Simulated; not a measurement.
# Fe2Si2Er, PBE: a self-consistent calculation at fixed positions

Program: an electronic-structure code (development build), plane waves with its own PAW datasets. The cell is a known structure type with other elements put in, then strained and with its atoms displaced. It was generated, and needn't be a real material.

## Input

Lengths are in Å, energies in eV and positions fractional. Keys for the starting density, mixing and convergence are left out.

```yaml
crystal:
  lattice:
    - [-0.062667, 3.864716, -0.056657]
    - [3.948, -0.062667, -0.03948]
    - [1.994964, 1.976074, -5.294818]
  atoms:
    - { symbol: Fe, position: [0.763516, 0.245868, 0.490015] }
    - { symbol: Fe, position: [0.254731, 0.743141, 0.508728] }
    - { symbol: Si, position: [0.386943, 0.343755, 0.262383] }
    - { symbol: Si, position: [0.635327, 0.60817, 0.74986] }
    - { symbol: Er, position: [0.016368, 0.027601, 0.991267] }
kpoints:
  mp_grid: { grid: [5, 5, 4], shift: [0.5, 0.0, 0.0] }
magnetization:
  spin_polarized: false
scf:
  occupations: { method: fermi_dirac }
  lower_state_search: "off"
hamiltonian:
  pseudopotentials: { kind: paw }
  xc: pbe
basis:
  ecutwfc: 420
```

## Result

- Free energy: -22321.1936 eV per cell, -4464.2387 eV per atom (its zero depends on the PAW datasets)
- Energy extrapolated to zero smearing: -22320.8327 eV per cell
- Valence electrons: 62
- k-points at the start of the run: 51
- Spin: not polarised

Electrons near each atom are the smooth valence density's integral over a sphere (radii in Å: Fe 1.40, Si 1.40, Er 1.40). The spheres may overlap, only waves up to 11 Å⁻¹ are summed, and the values aren't ionic charges.

| Atom | Electrons |
|---|---|
| Fe 1 | 16.00 |
| Fe 2 | 16.01 |
| Si 3 | 3.77 |
| Si 4 | 3.70 |
| Er 5 | 20.00 |

Long-wave Fourier components of the smooth valence density, as its integral over the cell times exp(-iG·r), in electrons:

| h k l | d, Å | Re | Im |
|---|---|---|---|
| 0 0 1 | 5.244 | -9.96 | 0.93 |
| 0 1 1 | 3.719 | 12.5 | -2.31 |
| 0 1 0 | 3.668 | 13.6 | -3.21 |
| 1 0 1 | 3.659 | 14.8 | -0.57 |
| 1 0 0 | 3.590 | 14.4 | -1.54 |
| 1 -1 0 | 2.806 | -6.34 | 2.59 |
| 1 1 1 | 2.716 | -6.74 | -2.49 |
| 0 1 2 | 2.644 | 16.7 | -0.67 |
| 1 0 2 | 2.631 | 12.4 | 0.01 |
| 0 0 2 | 2.622 | 32.5 | 1.73 |
| 0 1 -1 | 2.590 | 15.1 | -2.72 |
| 1 0 -1 | 2.555 | 11.9 | -1.95 |
| 1 -1 1 | 2.481 | 32.5 | -0.15 |
| 1 -1 -1 | 2.467 | 32.5 | -1.71 |

This state isn't known to be the ground state.
